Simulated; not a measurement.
# C2LuPt2, r2SCAN: a self-consistent calculation at fixed positions

Program: an electronic-structure code (development build), plane waves with its own PAW datasets. The cell is a known structure type with other elements put in, then strained and with its atoms displaced. It was generated, and needn't be a real material.

## Input

Lengths are in Å, energies in eV and positions fractional. Keys for the starting density, mixing and convergence are left out.

```yaml
crystal:
  lattice:
    - [0.039723, 3.869183, -0.0297]
    - [3.779647, 0.039723, 0.004194]
    - [1.904596, 1.990493, -4.520366]
  atoms:
    - { symbol: C, position: [0.347303, 0.383167, 0.234805] }
    - { symbol: C, position: [0.624887, 0.60018, 0.730903] }
    - { symbol: Lu, position: [0.95408, 0.914061, 0.055136] }
    - { symbol: Pt, position: [0.713265, 0.241218, 0.531376] }
    - { symbol: Pt, position: [0.23317, 0.778084, 0.524534] }
kpoints:
  mp_grid: { grid: [5, 5, 4], shift: [0.5, 0.0, 0.5] }
magnetization:
  spin_polarized: false
scf:
  occupations: { method: fermi_dirac, width: 0.0143 }
  lower_state_search: "off"
hamiltonian:
  pseudopotentials: { kind: paw }
  xc: r2scan
basis:
  ecutwfc: 500
```

## Result

- Free energy: -40316.9886 eV per cell, -8063.3977 eV per atom (its zero depends on the PAW datasets)
- Energy extrapolated to zero smearing: -40316.9875 eV per cell
- Valence electrons: 69
- k-points at the start of the run: 50
- Spin: not polarised

Electrons near each atom are the smooth valence density's integral over a sphere (radii in Å: C 1.06, Lu 1.40, Pt 1.40). The spheres may overlap, only waves up to 11 Å⁻¹ are summed, and the values aren't ionic charges.

| Atom | Electrons |
|---|---|
| C 1 | 3.52 |
| C 2 | 3.77 |
| Lu 3 | 22.97 |
| Pt 4 | 17.60 |
| Pt 5 | 17.51 |

Long-wave Fourier components of the smooth valence density, as its integral over the cell times exp(-iG·r), in electrons:

| h k l | d, Å | Re | Im |
|---|---|---|---|
| 0 0 1 | 4.507 | -8.56 | -2.09 |
| 1 0 1 | 3.575 | 15.8 | -1.87 |
| 1 0 0 | 3.535 | 13.0 | 4.74 |
| 0 1 0 | 3.488 | 14.7 | 9.22 |
| 0 1 1 | 3.482 | 12.7 | 3.69 |
| 1 1 1 | 2.732 | -1.22 | 9.92 |
| 1 -1 0 | 2.675 | 0.49 | -8.30 |
| 1 0 2 | 2.391 | 15.2 | -5.11 |
| 1 0 -1 | 2.355 | 15.4 | 8.99 |
| 0 1 -1 | 2.355 | 8.90 | 10.8 |
| 0 1 2 | 2.349 | 17.8 | -2.05 |
| 1 1 2 | 2.346 | 30.1 | -2.05 |
| 1 1 0 | 2.327 | 25.8 | 12.3 |
| 1 -1 1 | 2.313 | 28.6 | -7.07 |

This state isn't known to be the ground state.
